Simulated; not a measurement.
# BaSb2O6Si, a composed functional: a self-consistent calculation at fixed positions

Program: an electronic-structure code (development build), plane waves with its own PAW datasets. The cell is a crystal's, with a point defect. It was generated, and needn't be a real material.

## Input

Lengths are in Å, energies in eV and positions fractional. Keys for the starting density, mixing and convergence are left out.

```yaml
crystal:
  lattice:
    - [2.747633, 4.745863, -0.016121]
    - [-2.759143, 4.752508, -0.003965]
    - [-0.013203, -0.012595, 5.971904]
  atoms:
    - { symbol: Ba, position: [0.019797, 0.970712, 0.982058] }
    - { symbol: Sb, position: [0.338486, 0.309572, 0.484425] }
    - { symbol: Sb, position: [0.688853, 0.645293, 0.485447] }
    - { symbol: O, position: [0.379361, 0.590447, 0.312328] }
    - { symbol: O, position: [0.014401, 0.360711, 0.312861] }
    - { symbol: O, position: [0.641324, 0.008564, 0.320994] }
    - { symbol: O, position: [0.991694, 0.600638, 0.638404] }
    - { symbol: O, position: [0.599341, 0.395435, 0.700833] }
    - { symbol: O, position: [0.39803, 0.993883, 0.670455] }
    - { symbol: Si, position: [0.058892, 0.111079, 0.502885] }
kpoints:
  mp_grid: { grid: [4, 4, 3], shift: [0.0, 0.5, 0.5] }
magnetization:
  spin_polarized: false
scf:
  occupations: { method: fermi_dirac, width: 0.0104 }
  lower_state_search: "off"
hamiltonian:
  pseudopotentials: { kind: paw }
  xc: { exchange: r2scan, correlation: pbe }
basis:
  ecutwfc: 500
```

## Result

- Free energy: -23005.3445 eV per cell, -2300.5344 eV per atom (its zero depends on the PAW datasets)
- Energy extrapolated to zero smearing: -23005.3435 eV per cell
- Valence electrons: 80
- k-points at the start of the run: 24
- Spin: not polarised

Electrons near each atom are the smooth valence density's integral over a sphere (radii in Å: Ba 1.40, Sb 1.40, O 0.95, Si 1.40). The spheres may overlap, only waves up to 11 Å⁻¹ are summed, and the values aren't ionic charges.

| Atom | Electrons |
|---|---|
| Ba 1 | 7.36 |
| Sb 2 | 14.24 |
| Sb 3 | 13.99 |
| O 4 | 5.76 |
| O 5 | 6.01 |
| O 6 | 5.79 |
| O 7 | 5.93 |
| O 8 | 5.70 |
| O 9 | 5.87 |
| Si 10 | 4.53 |

Long-wave Fourier components of the smooth valence density, as its integral over the cell times exp(-iG·r), in electrons:

| h k l | d, Å | Re | Im |
|---|---|---|---|
| 0 0 1 | 5.972 | -35.6 | -2.35 |
| 0 1 0 | 4.769 | -9.25 | -3.32 |
| 1 0 0 | 4.759 | -7.51 | -0.42 |
| 1 1 0 | 4.749 | -10.2 | -0.90 |
| 1 0 -1 | 3.733 | 13.3 | -0.30 |
| 0 1 1 | 3.730 | 14.3 | 3.97 |
| 1 1 -1 | 3.725 | 16.9 | 0.09 |
| 0 1 -1 | 3.723 | 16.2 | 1.48 |
| 1 0 1 | 3.711 | 12.4 | -0.96 |
| 1 1 1 | 3.709 | 20.6 | 2.40 |
| 0 0 2 | 2.986 | 5.27 | 2.99 |
| 1 -1 0 | 2.753 | 9.61 | -2.70 |
| 1 2 0 | 2.748 | 6.99 | 3.13 |
| 2 1 0 | 2.742 | 6.22 | -3.05 |

This state isn't known to be the ground state.
